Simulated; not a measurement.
# Tl2Sb4Al2, LDA with spin-orbit coupling: a self-consistent calculation at fixed positions

Program: an electronic-structure code (development build), plane waves with its own PAW datasets. The cell is a known structure type with other elements put in, at an estimated volume. It was generated, and needn't be a real material.

## Input

Lengths are in Å, energies in eV and positions fractional. Keys for the starting density, mixing and convergence are left out.

```yaml
crystal:
  lattice:
    - [0.0, 0.0, 6.426088]
    - [4.130476, -4.130476, 3.213044]
    - [4.130476, 4.130476, -3.213044]
  atoms:
    - { symbol: Tl, position: [0.25, 0.0, 0.0] }
    - { symbol: Tl, position: [0.75, 0.0, 0.0] }
    - { symbol: Sb, position: [0.6667, 0.5, 0.8334] }
    - { symbol: Sb, position: [0.1667, 0.1666, 0.5] }
    - { symbol: Sb, position: [0.3333, 0.5, 0.1666] }
    - { symbol: Sb, position: [0.8333, 0.8334, 0.5] }
    - { symbol: Al, position: [0.75, 0.5, 0.5] }
    - { symbol: Al, position: [0.25, 0.5, 0.5] }
kpoints:
  mp_grid: { grid: [4, 3, 3], shift: [0.5, 0.0, 0.0] }
magnetization:
  noncollinear: true
  spin_orbit: true
scf:
  occupations: { method: fermi_dirac }
hamiltonian:
  pseudopotentials: { kind: paw_fr }
  xc: lda
basis:
  ecutwfc: 420
```

## Result

- Free energy: -48737.6373 eV per cell, -6092.2047 eV per atom (its zero depends on the PAW datasets)
- Energy extrapolated to zero smearing: -48737.5398 eV per cell
- Valence electrons: 92
- k-points at the start of the run: 12
- Spin: spinor wavefunctions, with every site's spin moment under 0.01 μB

Electrons near each atom are the smooth valence density's integral over a sphere (radii in Å: Tl 1.40, Sb 1.40, Al 1.40). The spheres may overlap, only waves up to 11 Å⁻¹ are summed, and the values aren't ionic charges.

| Atom | Electrons |
|---|---|
| Tl 1 | 11.23 |
| Tl 2 | 11.23 |
| Sb 3 | 13.20 |
| Sb 4 | 13.20 |
| Sb 5 | 13.20 |
| Sb 6 | 13.20 |
| Al 7 | 2.41 |
| Al 8 | 2.41 |

Long-wave Fourier components of the smooth valence density, as its integral over the cell times exp(-iG·r), in electrons:

| h k l | d, Å | Re | Im |
|---|---|---|---|
| 0 0 1 | 5.841 | 4.83 | 0.00 |
| 0 1 0 | 5.841 | 4.83 | 0.00 |
| 0 1 1 | 4.130 | -1.54 | 0.00 |
| 0 1 -1 | 4.130 | -1.53 | 0.00 |
| 2 1 -1 | 3.213 | 21.4 | 0.00 |
| 1 0 1 | 3.203 | -28.1 | 0.00 |
| 1 0 -2 | 3.203 | 28.0 | 0.00 |
| 1 1 1 | 3.203 | 28.1 | 0.00 |
| 1 1 -2 | 3.203 | -28.0 | 0.00 |
| 1 2 0 | 3.203 | -28.0 | 0.00 |
| 1 2 -1 | 3.203 | 28.0 | 0.00 |
| 1 -1 0 | 3.203 | 28.1 | 0.00 |
| 1 -1 -1 | 3.203 | -28.1 | 0.00 |
| 0 0 2 | 2.921 | 23.0 | 0.00 |

This state isn't known to be the ground state.
